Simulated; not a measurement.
# HfBrOH, BLYP: a self-consistent calculation at fixed positions

Program: an electronic-structure code (development build), plane waves with its own PAW datasets. The system is an isolated atom, molecule or cluster in a periodic box.

## Input

Lengths are in Å, energies in eV and positions fractional. Keys for the starting density, mixing and convergence are left out.

```yaml
crystal:
  lattice:
    - [11.93773, 0.0, 0.0]
    - [0.0, 11.93773, 0.0]
    - [0.0, 0.0, 11.93773]
  atoms:
    - { symbol: Hf, position: [0.5, 0.5, 0.5] }
    - { symbol: Br, position: [0.694494038, 0.5, 0.63492645] }
    - { symbol: O, position: [0.350454085, 0.5, 0.603744566] }
    - { symbol: H, position: [0.364252828, 0.5, 0.683889395] }
kpoints:
  mp_grid: { grid: [1, 1, 1], shift: [0.0, 0.0, 0.0] }
magnetization:
  spin_polarized: false
scf:
  occupations: { method: fermi_dirac }
  lower_state_search: "off"
hamiltonian:
  pseudopotentials: { kind: paw }
  xc: blyp
total_charge: 1
basis:
  ecutwfc: 420
```

## Result

- Free energy: -19119.0975 eV per cell, -4779.7744 eV per atom (its zero depends on the PAW datasets)
- Energy extrapolated to zero smearing: -19119.0261 eV per cell
- Valence electrons: 39
- k-points at the start of the run: 1
- Spin: not polarised

Electrons near each atom are the smooth valence density's integral over a sphere (radii in Å: Hf 1.40, Br 1.40, O 0.95, H 0.66). The spheres may overlap, only waves up to 11 Å⁻¹ are summed, and the values aren't ionic charges.

| Atom | Electrons |
|---|---|
| Hf 1 | 23.45 |
| Br 2 | 5.85 |
| O 3 | 5.70 |
| H 4 | 1.02 |

Long-wave Fourier components of the smooth valence density, as its integral over the cell times exp(-iG·r), in electrons:

| h k l | d, Å | Re | Im |
|---|---|---|---|
| 0 0 1 | 11.938 | -33.9 | 9.50 |
| 0 1 0 | 11.938 | -37.7 | 0.00 |
| 1 0 0 | 11.938 | -30.7 | 0.71 |
| 0 1 1 | 8.441 | 32.9 | -9.10 |
| 0 1 -1 | 8.441 | 32.9 | 9.10 |
| 1 0 1 | 8.441 | 27.1 | -4.21 |
| 1 0 -1 | 8.441 | 29.0 | 4.56 |
| 1 1 0 | 8.441 | 29.8 | -0.48 |
| 1 -1 0 | 8.441 | 29.8 | -0.48 |
| 1 1 1 | 6.892 | -26.5 | 3.91 |
| 1 1 -1 | 6.892 | -28.1 | -4.52 |
| 1 -1 1 | 6.892 | -26.5 | 3.91 |
| 1 -1 -1 | 6.892 | -28.1 | -4.52 |
| 0 0 2 | 5.969 | 23.0 | -11.9 |

This state isn't known to be the ground state.
